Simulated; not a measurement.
# F4Mn2As, HSE06: a self-consistent calculation at fixed positions

Program: an electronic-structure code (development build), plane waves with its own PAW datasets. The cell is a crystal's, with a point defect. It was generated, and needn't be a real material.

## Input

Lengths are in Å, energies in eV and positions fractional. Keys for the starting density, mixing and convergence are left out.

```yaml
crystal:
  lattice:
    - [5.095356, 0.065421, -0.091236]
    - [0.065421, 5.431309, 0.080819]
    - [-0.062147, 0.055052, 3.675674]
  atoms:
    - { symbol: F, position: [0.262555, 0.29284, 0.029688] }
    - { symbol: F, position: [0.154251, 0.776703, 0.535379] }
    - { symbol: F, position: [0.730942, 0.688891, 0.079967] }
    - { symbol: F, position: [0.81733, 0.139515, 0.511422] }
    - { symbol: Mn, position: [0.002984, 0.020329, 0.973596] }
    - { symbol: Mn, position: [0.485205, 0.514499, 0.506753] }
    - { symbol: As, position: [0.486641, 0.986566, 0.337614] }
kpoints:
  mp_grid: { grid: [2, 2, 3], shift: [0, 0, 0] }
magnetization:
  spin_polarized: false
scf:
  occupations: { method: cold, width: 0.0157 }
hamiltonian:
  pseudopotentials: { kind: paw }
  xc: hse06
total_charge: 2
basis:
  ecutwfc: 420
```

## Result

The hybrid ran on the mesh above. Its free energy and density were then corrected to a 4×4×5 mesh, by adding the change that a PBE run showed between the two meshes.

- Free energy: -15890.5814 eV per cell, -2270.0831 eV per atom (its zero depends on the PAW datasets)
- Valence electrons: 71
- k-points at the start of the run: 8
- Spin: not polarised

Electrons near each atom are the smooth valence density's integral over a sphere (radii in Å: F 0.96, Mn 1.40, As 1.40). The spheres may overlap, only waves up to 11 Å⁻¹ are summed, and the values aren't ionic charges.

| Atom | Electrons |
|---|---|
| F 1 | 6.65 |
| F 2 | 6.63 |
| F 3 | 6.60 |
| F 4 | 6.70 |
| Mn 5 | 13.81 |
| Mn 6 | 13.51 |
| As 7 | 13.46 |

Long-wave Fourier components of the smooth valence density, as its integral over the cell times exp(-iG·r), in electrons:

| h k l | d, Å | Re | Im |
|---|---|---|---|
| 0 1 0 | 5.428 | 13.5 | 1.89 |
| 1 0 0 | 5.092 | -7.24 | -2.02 |
| 1 1 0 | 3.762 | 11.9 | -0.34 |
| 0 0 1 | 3.673 | -6.53 | -9.22 |
| 1 -1 0 | 3.667 | 16.0 | 4.08 |
| 0 1 1 | 3.086 | 9.14 | -10.0 |
| 1 0 -1 | 3.030 | 17.7 | -10.9 |
| 0 1 -1 | 3.000 | 6.06 | 0.75 |
| 1 0 1 | 2.930 | 20.5 | 10.6 |
| 0 2 0 | 2.714 | 13.8 | -6.96 |
| 1 -1 -1 | 2.657 | 19.9 | -7.54 |
| 1 1 -1 | 2.635 | -11.0 | -18.3 |
| 1 1 1 | 2.622 | -15.9 | 9.41 |
| 2 0 0 | 2.546 | 12.4 | 1.59 |

This state isn't known to be the ground state.
